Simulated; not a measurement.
# O8Ag4Al4, r2SCAN: a self-consistent calculation at fixed positions

Program: an electronic-structure code (development build), plane waves with its own PAW datasets. The cell is a slab in vacuum. It was generated, and needn't be a real material.

## Input

Lengths are in Å, energies in eV and positions fractional. Keys for the starting density, mixing and convergence are left out.

```yaml
crystal:
  lattice:
    - [5.515686, 0.0, 0.0]
    - [0.044805, 7.241091, 0.0]
    - [0.0, 0.0, 16.387677]
  atoms:
    - { symbol: O, position: [0.130227, 0.668948, 0.265993] }
    - { symbol: O, position: [0.912455, 0.353867, 0.091966] }
    - { symbol: O, position: [0.395381, 0.187605, 0.093653] }
    - { symbol: O, position: [0.64893, 0.806291, 0.264476] }
    - { symbol: O, position: [0.022619, 0.049944, 0.215996] }
    - { symbol: O, position: [0.955549, 0.922232, 0.060199] }
    - { symbol: O, position: [0.459593, 0.574659, 0.066119] }
    - { symbol: O, position: [0.535555, 0.433334, 0.231739] }
    - { symbol: Ag, position: [0.012468, 0.614353, 0.125048] }
    - { symbol: Ag, position: [0.952542, 0.379667, 0.288124] }
    - { symbol: Ag, position: [0.492124, 0.139092, 0.282135] }
    - { symbol: Ag, position: [0.558059, 0.88318, 0.10193] }
    - { symbol: Al, position: [0.050595, 0.11192, 0.112907] }
    - { symbol: Al, position: [0.948282, 0.890211, 0.281964] }
    - { symbol: Al, position: [0.431993, 0.618267, 0.269772] }
    - { symbol: Al, position: [0.532055, 0.383149, 0.113616] }
kpoints:
  mp_grid: { grid: [3, 3, 1], shift: [0.0, 0.0, 0.0] }
magnetization:
  spin_polarized: false
scf:
  occupations: { method: fermi_dirac }
  lower_state_search: "off"
hamiltonian:
  pseudopotentials: { kind: paw }
  xc: r2scan
basis:
  ecutwfc: 500
```

## Result

- Free energy: -37126.6348 eV per cell, -2320.4147 eV per atom (its zero depends on the PAW datasets)
- Energy extrapolated to zero smearing: -37126.5082 eV per cell
- Valence electrons: 136
- k-points at the start of the run: 5
- Spin: not polarised

Electrons near each atom are the smooth valence density's integral over a sphere (radii in Å: O 0.95, Ag 1.40, Al 1.40). The spheres may overlap, only waves up to 11 Å⁻¹ are summed, and the values aren't ionic charges.

| Atom | Electrons |
|---|---|
| O 1 | 5.78 |
| O 2 | 5.66 |
| O 3 | 5.78 |
| O 4 | 5.75 |
| O 5 | 5.85 |
| O 6 | 5.63 |
| O 7 | 5.65 |
| O 8 | 5.85 |
| Ag 9 | 17.94 |
| Ag 10 | 17.82 |
| Ag 11 | 17.82 |
| Ag 12 | 17.80 |
| Al 13 | 3.64 |
| Al 14 | 3.63 |
| Al 15 | 4.36 |
| Al 16 | 4.22 |

Long-wave Fourier components of the smooth valence density, as its integral over the cell times exp(-iG·r), in electrons:

| h k l | d, Å | Re | Im |
|---|---|---|---|
| 0 0 1 | 16.388 | 45.5 | -105 |
| 0 0 2 | 8.194 | -40.3 | -43.5 |
| 0 1 0 | 7.241 | -3.50 | -0.54 |
| 0 1 1 | 6.623 | -4.59 | 19.7 |
| 0 1 -1 | 6.623 | 7.09 | 11.1 |
| 1 0 0 | 5.516 | 1.27 | 8.87 |
| 0 0 3 | 5.463 | 2.80 | -1.79 |
| 0 1 2 | 5.426 | 25.5 | 15.9 |
| 0 1 -2 | 5.426 | -15.6 | 16.5 |
| 1 0 1 | 5.227 | 6.31 | 0.28 |
| 1 0 -1 | 5.227 | -7.33 | 4.36 |
| 1 0 2 | 4.575 | -1.24 | -3.96 |
| 1 0 -2 | 4.575 | -4.44 | -1.21 |
| 1 1 0 | 4.401 | -29.5 | 5.85 |

This state isn't known to be the ground state.
